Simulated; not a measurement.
# Bi4O10Ge2, PBE: a self-consistent calculation at fixed positions

Program: an electronic-structure code (development build), plane waves with its own PAW datasets. The cell is strained, with displaced atoms. It was generated, and needn't be a real material.

## Input

Lengths are in Å, energies in eV and positions fractional. Keys for the starting density, mixing and convergence are left out.

```yaml
crystal:
  lattice:
    - [-0.009511, 5.499862, 0.007664]
    - [7.865499, -2.763495, 0.021667]
    - [-0.0175, -0.007501, -5.404707]
  atoms:
    - { symbol: Bi, position: [0.381501, 0.328756, 0.741748] }
    - { symbol: Bi, position: [0.615787, 0.653875, 0.242681] }
    - { symbol: Bi, position: [0.032872, 0.664995, 0.745278] }
    - { symbol: Bi, position: [0.956468, 0.322689, 0.229956] }
    - { symbol: O, position: [0.565157, 0.99244, 0.452148] }
    - { symbol: O, position: [0.43268, 0.012292, 0.967426] }
    - { symbol: O, position: [0.27053, 0.196537, 0.332998] }
    - { symbol: O, position: [0.726825, 0.814661, 0.845412] }
    - { symbol: O, position: [0.047146, 0.801066, 0.314755] }
    - { symbol: O, position: [0.917076, 0.192323, 0.847581] }
    - { symbol: Ge, position: [0.674701, 0.995539, 0.804941] }
    - { symbol: Ge, position: [0.304642, 0.005861, 0.260162] }
    - { symbol: O, position: [0.739516, 0.50971, 0.526605] }
    - { symbol: O, position: [0.279841, 0.487148, 0.031957] }
    - { symbol: O, position: [0.235842, 0.491711, 0.526506] }
    - { symbol: O, position: [0.750178, 0.510578, 0.017132] }
kpoints:
  mp_grid: { grid: [4, 3, 4], shift: [0.0, 0.0, 0.5] }
magnetization:
  spin_polarized: false
scf:
  occupations: { method: fermi_dirac }
  lower_state_search: "off"
hamiltonian:
  pseudopotentials: { kind: paw }
  xc: pbe
basis:
  ecutwfc: 420
```

## Result

- Free energy: -63846.3323 eV per cell, -3990.3958 eV per atom (its zero depends on the PAW datasets)
- Energy extrapolated to zero smearing: -63846.3323 eV per cell
- Valence electrons: 148
- k-points at the start of the run: 24
- Spin: not polarised

Electrons near each atom are the smooth valence density's integral over a sphere (radii in Å: Bi 1.40, O 0.95, Ge 1.40). The spheres may overlap, only waves up to 11 Å⁻¹ are summed, and the values aren't ionic charges.

| Atom | Electrons |
|---|---|
| Bi 1 | 12.71 |
| Bi 2 | 12.91 |
| Bi 3 | 12.73 |
| Bi 4 | 12.70 |
| O 5 | 5.70 |
| O 6 | 5.97 |
| O 7 | 5.76 |
| O 8 | 5.81 |
| O 9 | 5.65 |
| O 10 | 5.74 |
| Ge 11 | 15.33 |
| Ge 12 | 14.87 |
| O 13 | 5.73 |
| O 14 | 5.72 |
| O 15 | 5.66 |
| O 16 | 5.75 |

Long-wave Fourier components of the smooth valence density, as the integral over the cell of the density times exp(-iG·r), in electrons:

| h k l | d, Å | Re | Im |
|---|---|---|---|
| 0 1 0 | 7.861 | -4.18 | -1.56 |
| 0 0 1 | 5.405 | 5.74 | -1.82 |
| 1 -1 0 | 5.197 | -0.59 | -1.47 |
| 1 0 0 | 5.186 | -6.55 | 1.19 |
| 0 1 -1 | 4.467 | 4.21 | 0.01 |
| 0 1 1 | 4.440 | 2.71 | -1.65 |
| 0 2 0 | 3.930 | 16.5 | -2.01 |
| 1 -2 0 | 3.800 | -32.4 | -0.05 |
| 1 1 0 | 3.787 | -30.3 | 0.11 |
| 1 0 -1 | 3.751 | 11.6 | 9.23 |
| 1 -1 -1 | 3.747 | 9.70 | 10.2 |
| 1 -1 1 | 3.745 | -11.9 | 5.50 |
| 1 0 1 | 3.733 | -13.7 | 7.43 |
| 0 2 -1 | 3.188 | 3.73 | 0.43 |

This state isn't known to be the ground state.
